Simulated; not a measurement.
# CdO, PBE: a self-consistent calculation at fixed positions

Program: an electronic-structure code (development build), plane waves with its own PAW datasets. The cell is strained, with displaced atoms. It was generated, and needn't be a real material.

## Input

Lengths are in Å, energies in eV and positions fractional. Keys for the starting density, mixing and convergence are left out.

```yaml
crystal:
  lattice:
    - [0.032244, 2.318546, 2.344608]
    - [2.32097, 0.027443, 2.349409]
    - [2.35733, 2.359707, -0.008917]
  atoms:
    - { symbol: Cd, position: [0.986927, 0.94236, 0.024497] }
    - { symbol: O, position: [0.424106, 0.542854, 0.487731] }
kpoints:
  mp_grid: { grid: [7, 7, 7], shift: [0.5, 0.0, 0.5] }
magnetization:
  spin_polarized: false
scf:
  occupations: { method: fermi_dirac }
  lower_state_search: "off"
hamiltonian:
  pseudopotentials: { kind: paw }
  xc: pbe
basis:
  ecutwfc: 420
```

## Result

- Free energy: -8821.2115 eV per cell, -4410.6058 eV per atom (its zero depends on the PAW datasets)
- Energy extrapolated to zero smearing: -8821.2108 eV per cell
- Valence electrons: 26
- k-points at the start of the run: 172
- Spin: not polarised

Electrons near each atom are the smooth valence density's integral over a sphere (radii in Å: Cd 1.40, O 0.95). The spheres may overlap, only waves up to 11 Å⁻¹ are summed, and the values aren't ionic charges.

| Atom | Electrons |
|---|---|
| Cd 1 | 18.84 |
| O 2 | 5.63 |

Long-wave Fourier components of the smooth valence density, as its integral over the cell times exp(-iG·r), in electrons:

| h k l | d, Å | Re | Im |
|---|---|---|---|
| 0 0 1 | 2.728 | 8.25 | -2.25 |
| 1 1 1 | 2.714 | 8.00 | 2.41 |
| 0 1 0 | 2.671 | 7.61 | 5.48 |
| 1 0 0 | 2.664 | 8.66 | -0.87 |
| 1 1 0 | 2.351 | 13.6 | 5.53 |
| 1 0 1 | 2.325 | 14.1 | 1.11 |
| 0 1 1 | 2.322 | 14.3 | 1.58 |
| 1 1 2 | 1.668 | 9.18 | 1.76 |
| 0 1 -1 | 1.658 | 8.23 | 2.77 |
| 1 0 -1 | 1.654 | 8.87 | 2.50 |
| 1 2 1 | 1.651 | 7.76 | 4.31 |
| 2 1 1 | 1.648 | 8.11 | 4.04 |
| 1 -1 0 | 1.619 | 8.08 | -0.48 |
| 1 1 -1 | 1.422 | 2.83 | 2.77 |

This state isn't known to be the ground state.
